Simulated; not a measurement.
# H4O4Pb4Br4, a composed functional: a self-consistent calculation at fixed positions

Program: an electronic-structure code (development build), plane waves with its own PAW datasets. The cell matches entry 1521754 of the Crystallography Open Database, at 0.982 times its volume per atom.

## Input

Lengths are in Å, energies in eV and positions fractional. Keys for the starting density, mixing and convergence are left out.

```yaml
crystal:
  lattice:
    - [7.346845, 0.0, 0.0]
    - [0.0, 4.063853, 0.0]
    - [0.0, 0.0, 9.961708]
  atoms:
    - { symbol: H, position: [0.2985, 0.25, 0.3863] }
    - { symbol: H, position: [0.2015, 0.75, 0.8863] }
    - { symbol: H, position: [0.7985, 0.25, 0.1137] }
    - { symbol: H, position: [0.7015, 0.75, 0.6137] }
    - { symbol: O, position: [0.379, 0.25, 0.4617] }
    - { symbol: O, position: [0.121, 0.75, 0.9617] }
    - { symbol: O, position: [0.879, 0.25, 0.0383] }
    - { symbol: O, position: [0.621, 0.75, 0.5383] }
    - { symbol: Pb, position: [0.1941, 0.25, 0.0832] }
    - { symbol: Pb, position: [0.3059, 0.75, 0.5832] }
    - { symbol: Pb, position: [0.6941, 0.25, 0.4168] }
    - { symbol: Pb, position: [0.8059, 0.75, 0.9168] }
    - { symbol: Br, position: [0.0536, 0.75, 0.32] }
    - { symbol: Br, position: [0.4464, 0.25, 0.82] }
    - { symbol: Br, position: [0.5536, 0.75, 0.18] }
    - { symbol: Br, position: [0.9464, 0.25, 0.68] }
kpoints:
  mp_grid: { grid: [3, 5, 2], shift: [0.5, 0.0, 0.0] }
magnetization:
  spin_polarized: false
scf:
  occupations: { method: gaussian, width: 0.0336 }
  lower_state_search: "off"
hamiltonian:
  pseudopotentials: { kind: paw }
  xc: { exchange: slater, correlation: none }
basis:
  ecutwfc: 420
```

## Result

- Free energy: -58123.7901 eV per cell, -3632.7369 eV per atom (its zero depends on the PAW datasets)
- Energy extrapolated to zero smearing: -58123.7901 eV per cell
- Valence electrons: 112
- k-points at the start of the run: 12
- Spin: not polarised

Electrons near each atom are the smooth valence density's integral over a sphere (radii in Å: H 0.66, O 0.95, Pb 1.40, Br 1.40). The spheres may overlap, only waves up to 11 Å⁻¹ are summed, and the values aren't ionic charges.

| Atom | Electrons |
|---|---|
| H 1 | 1.07 |
| H 2 | 1.07 |
| H 3 | 1.07 |
| H 4 | 1.07 |
| O 5 | 5.78 |
| O 6 | 5.78 |
| O 7 | 5.78 |
| O 8 | 5.78 |
| Pb 9 | 11.84 |
| Pb 10 | 11.84 |
| Pb 11 | 11.84 |
| Pb 12 | 11.84 |
| Br 13 | 5.98 |
| Br 14 | 5.98 |
| Br 15 | 5.98 |
| Br 16 | 5.98 |

Long-wave Fourier components of the smooth valence density, as its integral over the cell times exp(-iG·r), in electrons:

| h k l | d, Å | Re | Im |
|---|---|---|---|
| 1 0 1 | 5.913 | 21.1 | 0.00 |
| 1 0 -1 | 5.913 | 21.1 | 0.00 |
| 0 0 2 | 4.981 | 28.0 | 0.00 |
| 1 0 2 | 4.123 | -17.7 | 0.00 |
| 1 0 -2 | 4.123 | 17.7 | 0.00 |
| 0 1 1 | 3.763 | -9.95 | 0.00 |
| 0 1 -1 | 3.763 | 9.95 | 0.00 |
| 2 0 0 | 3.673 | -16.0 | 0.00 |
| 2 0 1 | 3.447 | -13.4 | 0.00 |
| 2 0 -1 | 3.447 | 13.4 | 0.00 |
| 1 1 1 | 3.349 | -14.3 | 0.00 |
| 1 1 -1 | 3.349 | -14.3 | 0.00 |
| 1 -1 1 | 3.349 | 14.3 | 0.00 |
| 1 -1 -1 | 3.349 | 14.3 | 0.00 |

This state isn't known to be the ground state.
